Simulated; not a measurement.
# Zn4F8, a composed functional: a self-consistent calculation at fixed positions

Program: an electronic-structure code (development build), plane waves with its own PAW datasets. The cell is a known structure type with other elements put in, at an estimated volume, with no exact symmetry. It was generated, and needn't be a real material.

## Input

Lengths are in Å, energies in eV and positions fractional. Keys for the starting density, mixing and convergence are left out.

```yaml
crystal:
  lattice:
    - [4.70174297, -0.02733348, -0.03877951]
    - [-0.05316378, 4.51408316, 3.06402711]
    - [0.00150317, -4.54763167, 3.11439279]
  atoms:
    - { symbol: Zn, position: [0.008292, 0.984674, 0.978681] }
    - { symbol: Zn, position: [0.05283, 0.504629, 0.489612] }
    - { symbol: Zn, position: [0.572922, 0.485298, 0.026865] }
    - { symbol: Zn, position: [0.537216, 0.005927, 0.459934] }
    - { symbol: F, position: [0.348412, 0.61483, 0.324501] }
    - { symbol: F, position: [0.279208, 0.192889, 0.88921] }
    - { symbol: F, position: [0.230658, 0.19107, 0.379739] }
    - { symbol: F, position: [0.167518, 0.647532, 0.830756] }
    - { symbol: F, position: [0.64898, 0.842697, 0.208818] }
    - { symbol: F, position: [0.706264, 0.329643, 0.61926] }
    - { symbol: F, position: [0.77364, 0.329764, 0.186477] }
    - { symbol: F, position: [0.772673, 0.857912, 0.650995] }
kpoints:
  mp_grid: { grid: [4, 4, 4], shift: [0.0, 0.0, 0.5] }
magnetization:
  spin_polarized: false
scf:
  occupations: { method: fermi_dirac, width: 0.0587 }
  lower_state_search: "off"
hamiltonian:
  pseudopotentials: { kind: paw }
  xc: { exchange: { slater: 0.51, rpw86: 0.49 }, correlation: pbe }
basis:
  ecutwfc: 420
```

## Result

- Free energy: -19512.8252 eV per cell, -1626.0688 eV per atom (its zero depends on the PAW datasets)
- Energy extrapolated to zero smearing: -19512.8252 eV per cell
- Valence electrons: 104
- k-points at the start of the run: 32
- Spin: not polarised

Electrons near each atom are the smooth valence density's integral over a sphere (radii in Å: Zn 1.40, F 0.96). The spheres may overlap, only waves up to 11 Å⁻¹ are summed, and the values aren't ionic charges.

| Atom | Electrons |
|---|---|
| Zn 1 | 11.68 |
| Zn 2 | 12.33 |
| Zn 3 | 12.47 |
| Zn 4 | 14.28 |
| F 5 | 6.79 |
| F 6 | 6.72 |
| F 7 | 6.76 |
| F 8 | 6.74 |
| F 9 | 7.08 |
| F 10 | 6.73 |
| F 11 | 6.79 |
| F 12 | 6.72 |

Long-wave Fourier components of the smooth valence density, as its integral over the cell times exp(-iG·r), in electrons:

| h k l | d, Å | Re | Im |
|---|---|---|---|
| 0 0 1 | 5.131 | -3.84 | -6.45 |
| 0 1 0 | 5.078 | -2.76 | -3.67 |
| 1 0 0 | 4.701 | -3.88 | 3.43 |
| 0 1 -1 | 4.530 | 1.82 | -1.74 |
| 1 -1 0 | 3.485 | 0.83 | 2.90 |
| 1 0 -1 | 3.478 | 0.44 | -11.0 |
| 1 0 1 | 3.454 | 4.87 | 10.5 |
| 1 1 0 | 3.415 | -2.10 | 4.76 |
| 1 -1 1 | 3.282 | 37.3 | -9.94 |
| 1 1 -1 | 3.243 | 39.5 | -8.99 |
| 0 1 1 | 3.089 | -1.06 | 2.91 |
| 0 1 -2 | 2.725 | 0.48 | -12.8 |
| 0 2 -1 | 2.701 | -1.24 | 3.39 |
| 1 -1 -1 | 2.601 | 17.1 | -11.9 |

This state isn't known to be the ground state.
